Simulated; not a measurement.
# Ba2Cr4O8, a composed functional: a self-consistent calculation at fixed positions

Program: an electronic-structure code (development build), plane waves with its own PAW datasets. The cell is a known structure type with other elements put in, at an estimated volume. It was generated, and needn't be a real material.

## Input

Lengths are in Å, energies in eV and positions fractional. Keys for the starting density, mixing and convergence are left out.

```yaml
crystal:
  lattice:
    - [0.0, 4.58521176, 4.58521176]
    - [4.58521176, 0.0, 4.58521176]
    - [4.58521176, 4.58521176, 0.0]
  atoms:
    - { symbol: Ba, position: [0.0, 0.0, 0.0] }
    - { symbol: Ba, position: [0.25, 0.25, 0.25] }
    - { symbol: Cr, position: [0.625, 0.625, 0.625] }
    - { symbol: Cr, position: [0.125, 0.625, 0.625] }
    - { symbol: Cr, position: [0.625, 0.625, 0.125] }
    - { symbol: Cr, position: [0.625, 0.125, 0.625] }
    - { symbol: O, position: [0.3896, 0.3896, 0.3896] }
    - { symbol: O, position: [0.4188, 0.8604, 0.8604] }
    - { symbol: O, position: [0.3896, 0.3896, 0.8312] }
    - { symbol: O, position: [0.8604, 0.4188, 0.8604] }
    - { symbol: O, position: [0.8312, 0.3896, 0.3896] }
    - { symbol: O, position: [0.8604, 0.8604, 0.8604] }
    - { symbol: O, position: [0.3896, 0.8312, 0.3896] }
    - { symbol: O, position: [0.8604, 0.8604, 0.4188] }
kpoints:
  mp_grid: { grid: [4, 4, 4], shift: [0.0, 0.0, 0.0] }
magnetization:
  spin_polarized: false
scf:
  occupations: { method: fermi_dirac }
  lower_state_search: "off"
hamiltonian:
  pseudopotentials: { kind: paw }
  xc:
    exchange: { pbe: { weight: 1.0, kappa: 0.686, mu: 0.1193 } }
    correlation: pbesol
basis:
  ecutwfc: 420
```

## Result

- Free energy: -29583.8262 eV per cell, -2113.1304 eV per atom (its zero depends on the PAW datasets)
- Energy extrapolated to zero smearing: -29583.3141 eV per cell
- Valence electrons: 124
- k-points at the start of the run: 8
- Spin: not polarised

Electrons near each atom are the smooth valence density's integral over a sphere (radii in Å: Ba 1.40, Cr 1.40, O 0.95). The spheres may overlap, only waves up to 11 Å⁻¹ are summed, and the values aren't ionic charges.

| Atom | Electrons |
|---|---|
| Ba 1 | 7.83 |
| Ba 2 | 7.83 |
| Cr 3 | 13.18 |
| Cr 4 | 13.18 |
| Cr 5 | 13.18 |
| Cr 6 | 13.18 |
| O 7 | 5.61 |
| O 8 | 5.61 |
| O 9 | 5.61 |
| O 10 | 5.61 |
| O 11 | 5.61 |
| O 12 | 5.61 |
| O 13 | 5.61 |
| O 14 | 5.61 |

Long-wave Fourier components of the smooth valence density, as its integral over the cell times exp(-iG·r), in electrons:

| h k l | d, Å | Re | Im |
|---|---|---|---|
| 0 0 1 | 5.295 | -14.3 | 14.3 |
| 0 1 0 | 5.295 | -14.3 | 14.3 |
| 1 0 0 | 5.295 | -14.3 | 14.3 |
| 1 1 1 | 5.295 | -14.3 | -14.3 |
| 0 1 -1 | 3.242 | 9.29 | 0.00 |
| 1 0 -1 | 3.242 | 9.29 | 0.00 |
| 1 1 2 | 3.242 | 9.29 | 0.00 |
| 1 2 1 | 3.242 | 9.29 | 0.00 |
| 1 -1 0 | 3.242 | 9.29 | 0.00 |
| 2 1 1 | 3.242 | 9.29 | 0.00 |
| 0 1 2 | 2.765 | 14.2 | 14.2 |
| 0 2 1 | 2.765 | 14.2 | 14.2 |
| 1 0 2 | 2.765 | 14.2 | 14.2 |
| 1 1 -1 | 2.765 | 14.2 | -14.2 |

This state isn't known to be the ground state.
